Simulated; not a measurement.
# Cu3Cl3N2Ba4Hg2, r2SCAN +U: a self-consistent calculation at fixed positions

Program: an electronic-structure code (development build), plane waves with its own PAW datasets. The cell is a stack of two films. It was generated, and needn't be a real material.

## Input

Lengths are in Å, energies in eV and positions fractional. Keys for the starting density, mixing and convergence are left out.

```yaml
crystal:
  lattice:
    - [4.007746, -0.014548, -0.002526]
    - [-2.016471, 3.575297, 0.038253]
    - [-0.015638, 0.264401, 25.196159]
  atoms:
    - { symbol: Cu, position: [0.546025, 0.217018, 0.038773] }
    - { symbol: Cu, position: [0.230011, 0.559456, 0.149341] }
    - { symbol: Cu, position: [0.853374, 0.874834, 0.263082] }
    - { symbol: Cl, position: [0.218435, 0.588838, 0.069525] }
    - { symbol: Cl, position: [0.879001, 0.891036, 0.181195] }
    - { symbol: Cl, position: [0.55002, 0.241725, 0.287823] }
    - { symbol: "N", position: [0.84297, 0.765363, 0.634276] }
    - { symbol: "N", position: [0.450008, 0.082821, 0.959255] }
    - { symbol: Ba, position: [0.804948, 0.751453, 0.381129] }
    - { symbol: Ba, position: [0.481975, 0.114155, 0.705615] }
    - { symbol: Ba, position: [0.122277, 0.421249, 0.563261] }
    - { symbol: Ba, position: [0.818455, 0.779493, 0.884569] }
    - { symbol: Hg, position: [0.457763, 0.074715, 0.469048] }
    - { symbol: Hg, position: [0.122439, 0.438584, 0.794405] }
kpoints:
  mp_grid: { grid: [5, 5, 1], shift: [0.5, 0.5, 0.5] }
magnetization:
  spin_polarized: false
scf:
  occupations: { method: fermi_dirac, width: 0.0876 }
  lower_state_search: "off"
hamiltonian:
  pseudopotentials: { kind: paw }
  xc: r2scan
  hubbard:
    projectors: all-electron-ortho-atomic
    sites: [{ species: Cu, l: d, u_eff: 3.76 }]
basis:
  ecutwfc: 500
```

## Result

- Free energy: -75428.8387 eV per cell, -5387.7742 eV per atom (its zero depends on the PAW datasets)
- Energy extrapolated to zero smearing: -75428.7109 eV per cell
- Valence electrons: 168
- k-points at the start of the run: 13
- Spin: not polarised

Electrons near each atom are the smooth valence density's integral over a sphere (radii in Å: Cu 1.40, Cl 1.28, N 1.02, Ba 1.40, Hg 1.40). The spheres may overlap, only waves up to 11 Å⁻¹ are summed, and the values aren't ionic charges.

| Atom | Electrons |
|---|---|
| Cu 1 | 18.32 |
| Cu 2 | 18.71 |
| Cu 3 | 18.75 |
| Cl 4 | 6.43 |
| Cl 5 | 6.41 |
| Cl 6 | 6.31 |
| N 7 | 4.52 |
| N 8 | 4.40 |
| Ba 9 | 7.45 |
| Ba 10 | 7.39 |
| Ba 11 | 7.38 |
| Ba 12 | 7.37 |
| Hg 13 | 18.68 |
| Hg 14 | 18.69 |

Eigenvalues of the Hubbard occupation matrices (for one spin):

- Cu 1 3d: 0.97 0.97 0.98 0.99 1.00
- Cu 2 3d: 0.98 0.99 0.99 0.99 1.00
- Cu 3 3d: 0.98 0.99 0.99 0.99 0.99

Long-wave Fourier components of the smooth valence density, as its integral over the cell times exp(-iG·r), in electrons:

| h k l | d, Å | Re | Im |
|---|---|---|---|
| 0 0 1 | 25.192 | 11.5 | -21.3 |
| 0 0 2 | 12.596 | -7.75 | -8.72 |
| 0 0 3 | 8.397 | -17.9 | -14.1 |
| 0 0 4 | 6.298 | 20.5 | -11.0 |
| 0 0 5 | 5.038 | 1.68 | -21.2 |
| 0 0 6 | 4.199 | 2.37 | 20.1 |
| 0 0 7 | 3.599 | 7.78 | -15.1 |
| 0 1 0 | 3.567 | 3.22 | -3.67 |
| 0 1 1 | 3.542 | -1.69 | -18.4 |
| 0 1 -1 | 3.522 | -34.2 | 8.18 |
| 1 -1 0 | 3.505 | -10.7 | -1.37 |
| 1 0 0 | 3.484 | -6.48 | -5.27 |
| 1 -1 -1 | 3.477 | -4.07 | 20.4 |
| 1 -1 1 | 3.466 | -10.5 | -6.40 |

This state isn't known to be the ground state.
